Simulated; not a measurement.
# Rb2I6Pt, a composed functional: a self-consistent calculation at fixed positions

Program: an electronic-structure code (development build), plane waves with its own PAW datasets. The cell is strained, with displaced atoms. It was generated, and needn't be a real material.

## Input

Lengths are in Å, energies in eV and positions fractional. Keys for the starting density, mixing and convergence are left out.

```yaml
crystal:
  lattice:
    - [0.024678, 5.667924, 5.669255]
    - [5.825418, -0.035075, 5.729009]
    - [5.767959, 5.670217, 0.022385]
  atoms:
    - { symbol: Rb, position: [0.248813, 0.240904, 0.259393] }
    - { symbol: Rb, position: [0.74768, 0.745199, 0.745509] }
    - { symbol: I, position: [0.241474, 0.238403, 0.762854] }
    - { symbol: I, position: [0.767162, 0.763829, 0.237882] }
    - { symbol: I, position: [0.771677, 0.228491, 0.237792] }
    - { symbol: I, position: [0.239115, 0.751522, 0.775571] }
    - { symbol: I, position: [0.220902, 0.771565, 0.248089] }
    - { symbol: I, position: [0.77387, 0.223907, 0.755879] }
    - { symbol: Pt, position: [0.99939, 0.000621, 0.018626] }
kpoints:
  mp_grid: { grid: [3, 3, 3], shift: [0.0, 0.5, 0.5] }
magnetization:
  spin_polarized: false
scf:
  occupations: { method: fermi_dirac }
  lower_state_search: "off"
hamiltonian:
  pseudopotentials: { kind: paw }
  xc:
    exchange: { pbe: { weight: 1.0, kappa: 0.484, mu: 0.1338 } }
    correlation: pbe
basis:
  ecutwfc: 420
```

## Result

- Free energy: -63377.4998 eV per cell, -7041.9444 eV per atom (its zero depends on the PAW datasets)
- Energy extrapolated to zero smearing: -63377.4873 eV per cell
- Valence electrons: 138
- k-points at the start of the run: 14
- Spin: not polarised

Electrons near each atom are the smooth valence density's integral over a sphere (radii in Å: Rb 1.40, I 1.40, Pt 1.40). The spheres may overlap, only waves up to 11 Å⁻¹ are summed, and the values aren't ionic charges.

| Atom | Electrons |
|---|---|
| Rb 1 | 7.43 |
| Rb 2 | 7.42 |
| I 3 | 15.05 |
| I 4 | 15.06 |
| I 5 | 15.09 |
| I 6 | 15.03 |
| I 7 | 15.10 |
| I 8 | 15.04 |
| Pt 9 | 16.97 |

Long-wave Fourier components of the smooth valence density, as the integral over the cell of the density times exp(-iG·r), in electrons:

| h k l | d, Å | Re | Im |
|---|---|---|---|
| 0 1 0 | 6.662 | 25.3 | 0.13 |
| 1 1 1 | 6.608 | 22.8 | -1.89 |
| 0 0 1 | 6.574 | 21.9 | -1.95 |
| 1 0 0 | 6.570 | 26.4 | -0.04 |
| 0 1 1 | 5.784 | 30.7 | -3.09 |
| 1 1 0 | 5.687 | 30.7 | 1.93 |
| 1 0 1 | 5.686 | 30.7 | -4.84 |
| 1 2 1 | 4.085 | -0.23 | -0.05 |
| 1 -1 0 | 4.066 | 1.09 | 1.57 |
| 1 1 2 | 4.043 | -0.47 | -2.61 |
| 0 1 -1 | 4.034 | -0.26 | 4.22 |
| 1 0 -1 | 4.027 | -0.10 | 3.03 |
| 2 1 1 | 4.008 | 0.11 | -1.39 |
| 0 2 1 | 3.498 | 14.4 | -1.93 |

This state isn't known to be the ground state.
